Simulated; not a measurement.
# Mn2Se2, a composed functional: a self-consistent calculation at fixed positions

Program: an electronic-structure code (development build), plane waves with its own PAW datasets. The cell is strained, with displaced atoms. It was generated, and needn't be a real material.

## Input

Lengths are in Å, energies in eV and positions fractional. Keys for the starting density, mixing and convergence are left out.

```yaml
crystal:
  lattice:
    - [-5.549112, 2.797866, 2.841198]
    - [2.743503, 0.028167, 2.750925]
    - [2.763961, 2.768966, 0.007709]
  atoms:
    - { symbol: Mn, position: [0.009031, 0.016998, 0.997397], spin: 4.5 }
    - { symbol: Mn, position: [0.504863, 0.494155, 0.501996], spin: -4.5 }
    - { symbol: Se, position: [0.252358, 0.732407, 0.742778] }
    - { symbol: Se, position: [0.752124, 0.274206, 0.237462] }
kpoints:
  mp_grid: { grid: [2, 3, 3], shift: [0, 0, 0] }
magnetization:
  spin_polarized: true
scf:
  occupations: { method: gaussian, width: 0.0184 }
hamiltonian:
  pseudopotentials: { kind: paw }
  xc:
    exchange: hjs_pbesol
    correlation: pbesol
    exx: { coeff: 0.343, omega: 0.172 }
basis:
  ecutwfc: 420
```

## Result

The hybrid ran on the mesh above. Its free energy and density were then corrected to a 3×5×5 mesh, by adding the change that a PBEsol run showed between the two meshes.

- Free energy: -18651.3272 eV per cell, -4662.8318 eV per atom (its zero depends on the PAW datasets)
- Valence electrons: 62
- k-points at the start of the run: 10
- Spin: collinear
- Total spin moment of the cell: about 0.0 μB

Electrons near each atom are the smooth valence density's integral over a sphere (radii in Å: Mn 1.40, Se 1.40). The spheres may overlap, only waves up to 11 Å⁻¹ are summed, and the values aren't ionic charges. The spin moments are the program's own, from other spheres that don't overlap.

| Atom | Electrons | Spin moment, μB |
|---|---|---|
| Mn 1 | 13.72 | 4.52 |
| Mn 2 | 13.71 | -4.54 |
| Se 3 | 15.15 | 0.00 |
| Se 4 | 15.14 | 0.00 |

Long-wave Fourier components of the smooth valence density, as its integral over the cell times exp(-iG·r), in electrons:

| h k l | d, Å | Re | Im |
|---|---|---|---|
| 1 0 0 | 6.468 | -0.04 | -0.34 |
| 1 -1 -1 | 3.327 | 2.70 | 0.81 |
| 0 0 1 | 3.325 | 0.39 | 0.34 |
| 0 1 0 | 3.309 | -3.11 | -1.49 |
| 2 0 0 | 3.234 | -1.61 | -1.23 |
| 0 1 1 | 3.202 | -1.37 | -1.66 |
| 1 0 -1 | 3.190 | -1.44 | 0.77 |
| 1 -1 0 | 3.159 | -1.28 | -0.33 |
| 1 1 0 | 2.771 | 39.9 | -2.25 |
| 1 0 1 | 2.769 | 40.2 | 0.16 |
| 2 -1 -1 | 2.764 | 39.9 | -2.48 |
| 1 1 1 | 2.560 | -2.33 | -1.37 |
| 2 0 -1 | 2.549 | -0.36 | -0.73 |
| 2 -1 0 | 2.525 | 2.61 | 0.83 |

This state isn't known to be the ground state.
